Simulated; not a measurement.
# Sb4Ga2, PBE: a self-consistent calculation at fixed positions

Program: an electronic-structure code (development build), plane waves with its own PAW datasets. The cell is a known structure type with other elements put in, at an estimated volume. It was generated, and needn't be a real material.

## Input

Lengths are in Å, energies in eV and positions fractional. Keys for the starting density, mixing and convergence are left out.

```yaml
crystal:
  lattice:
    - [1.814122, 3.142145, 0.0]
    - [-1.814122, 3.142145, 0.0]
    - [0.0, -2.094764, 13.015992]
  atoms:
    - { symbol: Sb, position: [0.29, 0.29, 0.87] }
    - { symbol: Sb, position: [0.71, 0.71, 0.13] }
    - { symbol: Sb, position: [0.123, 0.123, 0.369] }
    - { symbol: Sb, position: [0.877, 0.877, 0.631] }
    - { symbol: Ga, position: [0.417, 0.417, 0.251] }
    - { symbol: Ga, position: [0.583, 0.583, 0.749] }
kpoints:
  mp_grid: { grid: [6, 6, 2], shift: [0.0, 0.0, 0.0] }
magnetization:
  spin_polarized: false
scf:
  occupations: { method: fermi_dirac }
  lower_state_search: "off"
hamiltonian:
  pseudopotentials: { kind: paw }
  xc: pbe
basis:
  ecutwfc: 420
```

## Result

- Free energy: -33500.9260 eV per cell, -5583.4877 eV per atom (its zero depends on the PAW datasets)
- Energy extrapolated to zero smearing: -33500.8412 eV per cell
- Valence electrons: 86
- k-points at the start of the run: 26
- Spin: not polarised

Electrons near each atom are the smooth valence density's integral over a sphere (radii in Å: Sb 1.40, Ga 1.40). The spheres may overlap, only waves up to 11 Å⁻¹ are summed, and the values aren't ionic charges.

| Atom | Electrons |
|---|---|
| Sb 1 | 13.13 |
| Sb 2 | 13.13 |
| Sb 3 | 13.15 |
| Sb 4 | 13.15 |
| Ga 5 | 12.50 |
| Ga 6 | 12.50 |

Long-wave Fourier components of the smooth valence density, as its integral over the cell times exp(-iG·r), in electrons:

| h k l | d, Å | Re | Im |
|---|---|---|---|
| 0 0 1 | 13.016 | -0.03 | 0.00 |
| 0 0 2 | 6.508 | -27.2 | 0.00 |
| 0 0 3 | 4.339 | 0.68 | 0.00 |
| 0 0 4 | 3.254 | -18.3 | 0.00 |
| 0 1 0 | 3.132 | -7.56 | 0.00 |
| 1 1 -1 | 3.132 | -7.55 | 0.00 |
| 1 0 0 | 3.132 | -7.56 | 0.00 |
| 0 1 -1 | 3.102 | -6.16 | 0.00 |
| 1 1 0 | 3.102 | -6.15 | 0.00 |
| 1 0 -1 | 3.102 | -6.16 | 0.00 |
| 0 1 1 | 2.991 | -17.1 | 0.00 |
| 1 0 1 | 2.991 | -17.1 | 0.00 |
| 1 1 -2 | 2.991 | -17.1 | 0.00 |
| 0 1 -2 | 2.915 | -14.0 | 0.00 |

This state isn't known to be the ground state.
